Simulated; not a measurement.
# Cs2CrCl4, a composed functional: a self-consistent calculation at fixed positions

Program: an electronic-structure code (development build), plane waves with its own PAW datasets. The cell is a known structure type with other elements put in, at an estimated volume. It was generated, and needn't be a real material.

## Input

Lengths are in Å, energies in eV and positions fractional. Keys for the starting density, mixing and convergence are left out.

```yaml
crystal:
  lattice:
    - [0.0, 5.22747531, 0.0]
    - [5.22747531, 0.0, 0.0]
    - [2.61373816, 2.61373816, -8.38781275]
  atoms:
    - { symbol: Cs, position: [0.357, 0.357, 0.286] }
    - { symbol: Cs, position: [0.643, 0.643, 0.714] }
    - { symbol: Cr, position: [0.0, 0.0, 0.0] }
    - { symbol: Cl, position: [0.149, 0.149, 0.702] }
    - { symbol: Cl, position: [0.851, 0.851, 0.298] }
    - { symbol: Cl, position: [0.5, 0.0, 0.0] }
    - { symbol: Cl, position: [0.0, 0.5, 0.0] }
kpoints:
  mp_grid: { grid: [4, 4, 2], shift: [0.5, 0.5, 0.0] }
magnetization:
  spin_polarized: false
scf:
  occupations: { method: fermi_dirac }
  lower_state_search: "off"
hamiltonian:
  pseudopotentials: { kind: paw }
  xc: { exchange: pbe, correlation: lda }
basis:
  ecutwfc: 420
```

## Result

- Free energy: -19271.8032 eV per cell, -2753.1147 eV per atom (its zero depends on the PAW datasets)
- Energy extrapolated to zero smearing: -19271.6352 eV per cell
- Valence electrons: 60
- k-points at the start of the run: 12
- Spin: not polarised

Electrons near each atom are the smooth valence density's integral over a sphere (radii in Å: Cs 1.40, Cr 1.40, Cl 1.28). The spheres may overlap, only waves up to 11 Å⁻¹ are summed, and the values aren't ionic charges.

| Atom | Electrons |
|---|---|
| Cs 1 | 6.70 |
| Cs 2 | 6.70 |
| Cr 3 | 12.86 |
| Cl 4 | 6.24 |
| Cl 5 | 6.24 |
| Cl 6 | 6.25 |
| Cl 7 | 6.25 |

Long-wave Fourier components of the smooth valence density, as its integral over the cell times exp(-iG·r), in electrons:

| h k l | d, Å | Re | Im |
|---|---|---|---|
| 0 0 1 | 8.388 | 18.8 | 0.00 |
| 0 1 0 | 4.991 | 11.1 | 0.00 |
| 0 1 1 | 4.991 | 11.1 | 0.00 |
| 1 0 0 | 4.991 | 11.1 | 0.00 |
| 1 0 1 | 4.991 | 11.1 | 0.00 |
| 0 0 2 | 4.194 | 3.73 | 0.00 |
| 0 1 2 | 3.819 | 9.69 | 0.00 |
| 0 1 -1 | 3.819 | 9.69 | 0.00 |
| 1 0 2 | 3.819 | 9.69 | 0.00 |
| 1 0 -1 | 3.819 | 9.69 | 0.00 |
| 1 1 1 | 3.696 | 19.0 | 0.00 |
| 1 -1 0 | 3.696 | 19.0 | 0.00 |
| 1 1 0 | 3.382 | -2.47 | 0.00 |
| 1 1 2 | 3.382 | -2.47 | 0.00 |

This state isn't known to be the ground state.
